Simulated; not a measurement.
# AuSe, PBE: a self-consistent calculation at fixed positions

Program: an electronic-structure code (development build), plane waves with its own PAW datasets. The cell is a known structure type with other elements put in, then strained and with its atoms displaced. It was generated, and needn't be a real material.

## Input

Lengths are in Å, energies in eV and positions fractional. Keys for the starting density, mixing and convergence are left out.

```yaml
crystal:
  lattice:
    - [-0.008817, 2.516042, 2.625905]
    - [2.710666, 0.046972, 2.570116]
    - [2.738968, 2.488555, 0.01867]
  atoms:
    - { symbol: Au, position: [0.51141, 0.479065, 0.481132] }
    - { symbol: Se, position: [0.029997, 0.96611, 0.009019] }
kpoints:
  mp_grid: { grid: [6, 6, 6], shift: [0.0, 0.5, 0.0] }
magnetization:
  spin_polarized: false
scf:
  occupations: { method: fermi_dirac, width: 0.0169 }
  lower_state_search: "off"
hamiltonian:
  pseudopotentials: { kind: paw }
  xc: pbe
basis:
  ecutwfc: 420
```

## Result

- Free energy: -18617.6266 eV per cell, -9308.8133 eV per atom (its zero depends on the PAW datasets)
- Energy extrapolated to zero smearing: -18617.6261 eV per cell
- Valence electrons: 35
- k-points at the start of the run: 108
- Spin: not polarised

Electrons near each atom are the smooth valence density's integral over a sphere (radii in Å: Au 1.40, Se 1.40). The spheres may overlap, only waves up to 11 Å⁻¹ are summed, and the values aren't ionic charges.

| Atom | Electrons |
|---|---|
| Au 1 | 18.10 |
| Se 2 | 15.33 |

Long-wave Fourier components of the smooth valence density, as the integral over the cell of the density times exp(-iG·r), in electrons:

| h k l | d, Å | Re | Im |
|---|---|---|---|
| 1 0 0 | 3.030 | -1.05 | -1.20 |
| 1 1 1 | 3.019 | -0.69 | -2.44 |
| 0 0 1 | 2.983 | -0.78 | -1.99 |
| 0 1 0 | 2.942 | -0.93 | 0.76 |
| 0 1 1 | 2.729 | 20.4 | 4.22 |
| 1 1 0 | 2.588 | 19.8 | 0.85 |
| 1 0 1 | 2.478 | 18.8 | -1.81 |
| 1 0 -1 | 1.891 | 13.5 | -2.17 |
| 1 2 1 | 1.865 | 13.0 | 3.20 |
| 1 1 2 | 1.842 | 12.9 | 1.15 |
| 1 -1 0 | 1.827 | 12.4 | -3.96 |
| 2 1 1 | 1.817 | 12.7 | -0.90 |
| 0 1 -1 | 1.764 | 12.1 | 1.88 |
| 1 -1 -1 | 1.629 | 1.43 | -0.65 |

This state isn't known to be the ground state.
